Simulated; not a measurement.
# Sb4O8, r2SCAN: a self-consistent calculation at fixed positions

Program: an electronic-structure code (development build), plane waves with its own PAW datasets. The cell is a slab in vacuum. It was generated, and needn't be a real material.

## Input

Lengths are in Å, energies in eV and positions fractional. Keys for the starting density, mixing and convergence are left out.

```yaml
crystal:
  lattice:
    - [5.146511, 0.0, 0.0]
    - [-1.348666, 6.1965, 0.0]
    - [0.0, 0.0, 20.6704496]
  atoms:
    - { symbol: Sb, position: [0.97705, 0.378795, 0.49162617] }
    - { symbol: Sb, position: [0.442702, 0.233082, 0.58878495] }
    - { symbol: Sb, position: [0.227495, 0.938991, 0.44798618] }
    - { symbol: Sb, position: [0.706602, 0.804459, 0.53357369] }
    - { symbol: O, position: [0.660515, 0.335852, 0.43065305] }
    - { symbol: O, position: [0.769993, 0.384702, 0.56049017] }
    - { symbol: O, position: [0.280351, 0.418654, 0.54130086] }
    - { symbol: O, position: [0.156069, 0.361968, 0.41121505] }
    - { symbol: O, position: [0.951302, 0.054327, 0.49287739] }
    - { symbol: O, position: [0.519038, 0.75085, 0.45154339] }
    - { symbol: O, position: [0.019561, 0.685973, 0.48757236] }
    - { symbol: O, position: [0.428618, 0.022444, 0.52486425] }
kpoints:
  mp_grid: { grid: [4, 3, 1], shift: [0.0, 0.0, 0.0] }
magnetization:
  spin_polarized: false
scf:
  occupations: { method: fermi_dirac }
  lower_state_search: "off"
hamiltonian:
  pseudopotentials: { kind: paw }
  xc: r2scan
efield:
  axis: 3
  dipole_correction: true
basis:
  ecutwfc: 500
```

## Result

- Free energy: -30533.3363 eV per cell, -2544.4447 eV per atom (its zero depends on the PAW datasets)
- Energy extrapolated to zero smearing: -30533.2488 eV per cell
- Valence electrons: 108
- k-points at the start of the run: 7
- Spin: not polarised

Electrons near each atom are the smooth valence density's integral over a sphere (radii in Å: Sb 1.40, O 0.95). The spheres may overlap, only waves up to 11 Å⁻¹ are summed, and the values aren't ionic charges.

| Atom | Electrons |
|---|---|
| Sb 1 | 14.62 |
| Sb 2 | 13.98 |
| Sb 3 | 13.64 |
| Sb 4 | 13.39 |
| O 5 | 5.42 |
| O 6 | 6.01 |
| O 7 | 5.95 |
| O 8 | 5.49 |
| O 9 | 5.93 |
| O 10 | 5.70 |
| O 11 | 5.95 |
| O 12 | 5.97 |

Long-wave Fourier components of the smooth valence density, as its integral over the cell times exp(-iG·r), in electrons:

| h k l | d, Å | Re | Im |
|---|---|---|---|
| 0 0 1 | 20.670 | -101 | 1.71 |
| 0 0 2 | 10.335 | 81.9 | -2.41 |
| 0 0 3 | 6.890 | -56.4 | 1.79 |
| 0 1 0 | 6.197 | 1.03 | -12.2 |
| 0 1 1 | 5.936 | 3.71 | 8.99 |
| 0 1 -1 | 5.936 | -6.36 | 9.95 |
| 0 1 2 | 5.314 | -6.30 | -1.05 |
| 0 1 -2 | 5.314 | 10.5 | -3.74 |
| 0 0 4 | 5.168 | 30.8 | -0.32 |
| 1 0 0 | 5.029 | -1.09 | -3.31 |
| 1 0 1 | 4.886 | -4.91 | -5.48 |
| 1 0 -1 | 4.886 | 3.57 | 9.97 |
| 0 1 3 | 4.607 | 6.15 | -8.80 |
| 0 1 -3 | 4.607 | -12.3 | -3.40 |

This state isn't known to be the ground state.
